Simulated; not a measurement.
# SrAg, PBEsol: a self-consistent calculation at fixed positions

Program: an electronic-structure code (development build), plane waves with its own PAW datasets. The cell is a known structure type with other elements put in, at an estimated volume, with no exact symmetry. It was generated, and needn't be a real material.

## Input

Lengths are in Å, energies in eV and positions fractional. Keys for the starting density, mixing and convergence are left out.

```yaml
crystal:
  lattice:
    - [3.74703261, -0.02272641, -0.02260893]
    - [-0.02272641, 3.87695865, 0.06648327]
    - [-0.02260893, 0.06648327, 3.77059847]
  atoms:
    - { symbol: Sr, position: [0.993389, 0.996329, 0.017503] }
    - { symbol: Ag, position: [0.519405, 0.505336, 0.520563] }
kpoints:
  mp_grid: { grid: [5, 5, 5], shift: [0.5, 0.5, 0.0] }
magnetization:
  spin_polarized: false
scf:
  occupations: { method: fermi_dirac }
  lower_state_search: "off"
hamiltonian:
  pseudopotentials: { kind: paw }
  xc: pbesol
basis:
  ecutwfc: 420
```

## Result

- Free energy: -11014.9068 eV per cell, -5507.4534 eV per atom (its zero depends on the PAW datasets)
- Energy extrapolated to zero smearing: -11014.8818 eV per cell
- Valence electrons: 29
- k-points at the start of the run: 63
- Spin: not polarised

Electrons near each atom are the smooth valence density's integral over a sphere (radii in Å: Sr 1.40, Ag 1.40). The spheres may overlap, only waves up to 11 Å⁻¹ are summed, and the values aren't ionic charges.

| Atom | Electrons |
|---|---|
| Sr 1 | 8.07 |
| Ag 2 | 18.04 |

Long-wave Fourier components of the smooth valence density, as its integral over the cell times exp(-iG·r), in electrons:

| h k l | d, Å | Re | Im |
|---|---|---|---|
| 0 1 0 | 3.875 | -8.80 | 0.64 |
| 0 0 1 | 3.769 | -8.65 | 1.24 |
| 1 0 0 | 3.747 | -8.62 | 2.01 |
| 0 1 1 | 2.750 | 15.7 | -2.27 |
| 1 -1 0 | 2.709 | 15.6 | -0.95 |
| 1 1 0 | 2.678 | 15.3 | -1.53 |
| 1 0 -1 | 2.673 | 15.4 | 0.68 |
| 0 1 -1 | 2.656 | 15.3 | 1.61 |
| 1 0 1 | 2.642 | 14.9 | -3.09 |
| 1 -1 -1 | 2.235 | -6.53 | 0.00 |
| 1 1 1 | 2.199 | -6.06 | 2.50 |
| 1 1 -1 | 2.167 | -6.40 | 0.73 |
| 1 -1 1 | 2.167 | -6.15 | 1.73 |
| 0 2 0 | 1.938 | 10.1 | -0.44 |

This state isn't known to be the ground state.
